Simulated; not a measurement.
# Cu2O3Ca4Br4, PBE: a self-consistent calculation at fixed positions

Program: an electronic-structure code (development build), plane waves with its own PAW datasets. The cell is a crystal's, with a point defect. It was generated, and needn't be a real material.

## Input

Lengths are in Å, energies in eV and positions fractional. Keys for the starting density, mixing and convergence are left out.

```yaml
crystal:
  lattice:
    - [0.284916, 7.765575, 0.047341]
    - [3.952093, 0.142458, 0.122755]
    - [1.631366, -1.922893, -8.337568]
  atoms:
    - { symbol: Cu, position: [0.991846, 0.98294, 0.997933], spin: 1.0 }
    - { symbol: Cu, position: [0.508843, 0.987051, 0.015201], spin: 1.0 }
    - { symbol: O, position: [0.752748, 0.011771, 0.001172] }
    - { symbol: O, position: [0.980956, 0.528018, 0.985243] }
    - { symbol: O, position: [0.499508, 0.524918, 0.004846] }
    - { symbol: Ca, position: [0.287941, 0.424866, 0.185237] }
    - { symbol: Ca, position: [0.790484, 0.345675, 0.152493] }
    - { symbol: Ca, position: [0.20296, 0.610659, 0.811581] }
    - { symbol: Ca, position: [0.690941, 0.627886, 0.812895] }
    - { symbol: Br, position: [0.926257, 0.100783, 0.675483] }
    - { symbol: Br, position: [0.425741, 0.210551, 0.677815] }
    - { symbol: Br, position: [0.549979, 0.798022, 0.325757] }
    - { symbol: Br, position: [0.104758, 0.812483, 0.327635] }
kpoints:
  mp_grid: { grid: [3, 5, 2], shift: [0.5, 0.5, 0.0] }
magnetization:
  spin_polarized: true
scf:
  occupations: { method: fermi_dirac }
hamiltonian:
  pseudopotentials: { kind: paw }
  xc: pbe
basis:
  ecutwfc: 420
```

## Result

- Free energy: -33366.4875 eV per cell, -2566.6529 eV per atom (its zero depends on the PAW datasets)
- Energy extrapolated to zero smearing: -33366.4668 eV per cell
- Valence electrons: 124
- k-points at the start of the run: 16
- Spin: collinear, with every site's spin moment under 0.01 μB

Electrons near each atom are the smooth valence density's integral over a sphere (radii in Å: Cu 1.40, O 0.95, Ca 1.40, Br 1.40). The spheres may overlap, only waves up to 11 Å⁻¹ are summed, and the values aren't ionic charges.

| Atom | Electrons |
|---|---|
| Cu 1 | 19.27 |
| Cu 2 | 19.10 |
| O 3 | 5.80 |
| O 4 | 5.69 |
| O 5 | 5.69 |
| Ca 6 | 8.54 |
| Ca 7 | 8.83 |
| Ca 8 | 8.48 |
| Ca 9 | 8.53 |
| Br 10 | 6.17 |
| Br 11 | 6.15 |
| Br 12 | 6.15 |
| Br 13 | 6.15 |

Long-wave Fourier components of the smooth valence density, as its integral over the cell times exp(-iG·r), in electrons:

| h k l | d, Å | Re | Im |
|---|---|---|---|
| 0 0 1 | 8.374 | 58.2 | -0.10 |
| 1 0 0 | 7.536 | -1.41 | 6.30 |
| 1 0 -1 | 6.394 | 2.70 | 7.53 |
| 1 0 1 | 5.046 | -1.34 | 12.9 |
| 0 0 2 | 4.187 | 20.6 | -3.69 |
| 1 0 -2 | 4.088 | -1.05 | 7.58 |
| 0 1 0 | 3.889 | 14.5 | 6.21 |
| 2 0 -1 | 3.783 | 21.3 | 1.08 |
| 0 1 1 | 3.781 | 12.2 | 1.92 |
| 2 0 0 | 3.768 | 23.6 | -0.41 |
| 1 1 0 | 3.621 | 5.23 | 9.03 |
| 1 1 1 | 3.381 | -0.43 | 4.58 |
| 1 -1 -1 | 3.378 | -4.59 | 0.84 |
| 1 0 2 | 3.343 | 3.78 | 13.0 |

This state isn't known to be the ground state.
